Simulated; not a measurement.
# O2, PBE: a self-consistent calculation at fixed positions

Program: an electronic-structure code (development build), plane waves with its own PAW datasets. The system is an isolated atom, molecule or cluster in a periodic box.

## Input

Lengths are in Å, energies in eV and positions fractional. Keys for the starting density, mixing and convergence are left out.

```yaml
crystal:
  lattice:
    - [6.538385, 0.0, 0.0]
    - [0.0, 9.032643, 0.0]
    - [0.0, 0.0, 7.043126]
  atoms:
    - { symbol: O, position: [0.87286, 0.378792, 0.364618] }
    - { symbol: O, position: [0.990602, 0.297933, 0.279727] }
kpoints:
  mp_grid: { grid: [1, 1, 1], shift: [0.0, 0.0, 0.0] }
magnetization:
  spin_polarized: false
scf:
  occupations: { method: fermi_dirac }
  lower_state_search: "off"
hamiltonian:
  pseudopotentials: { kind: paw }
  xc: pbe
basis:
  ecutwfc: 420
```

## Result

- Free energy: -1129.0764 eV per cell, -564.5382 eV per atom (its zero depends on the PAW datasets)
- Energy extrapolated to zero smearing: -1128.9378 eV per cell
- Valence electrons: 12
- k-points at the start of the run: 1
- Spin: not polarised

Electrons near each atom are the smooth valence density's integral over a sphere (radii in Å: O 0.95). The spheres may overlap, only waves up to 11 Å⁻¹ are summed, and the values aren't ionic charges.

| Atom | Electrons |
|---|---|
| O 1 | 5.86 |
| O 2 | 5.86 |

Long-wave Fourier components of the smooth valence density, as its integral over the cell times exp(-iG·r), in electrons:

| h k l | d, Å | Re | Im |
|---|---|---|---|
| 0 1 0 | 9.033 | -5.87 | -9.46 |
| 0 0 1 | 7.043 | -4.73 | -9.71 |
| 1 0 0 | 6.538 | 9.38 | 4.29 |
| 0 1 1 | 5.554 | -4.96 | 7.87 |
| 0 1 -1 | 5.554 | 10.7 | -1.09 |
| 1 1 0 | 5.296 | -1.33 | -10.5 |
| 1 -1 0 | 5.296 | -7.15 | 4.75 |
| 1 0 1 | 4.792 | -0.25 | -10.3 |
| 1 0 -1 | 4.792 | -6.40 | 5.27 |
| 0 2 0 | 4.516 | -3.95 | 7.95 |
| 1 1 1 | 4.233 | -8.25 | 5.40 |
| 1 1 -1 | 4.233 | 8.75 | 2.97 |
| 1 -1 1 | 4.233 | 8.05 | 4.72 |
| 1 -1 -1 | 4.233 | -0.82 | -6.11 |

This state isn't known to be the ground state.
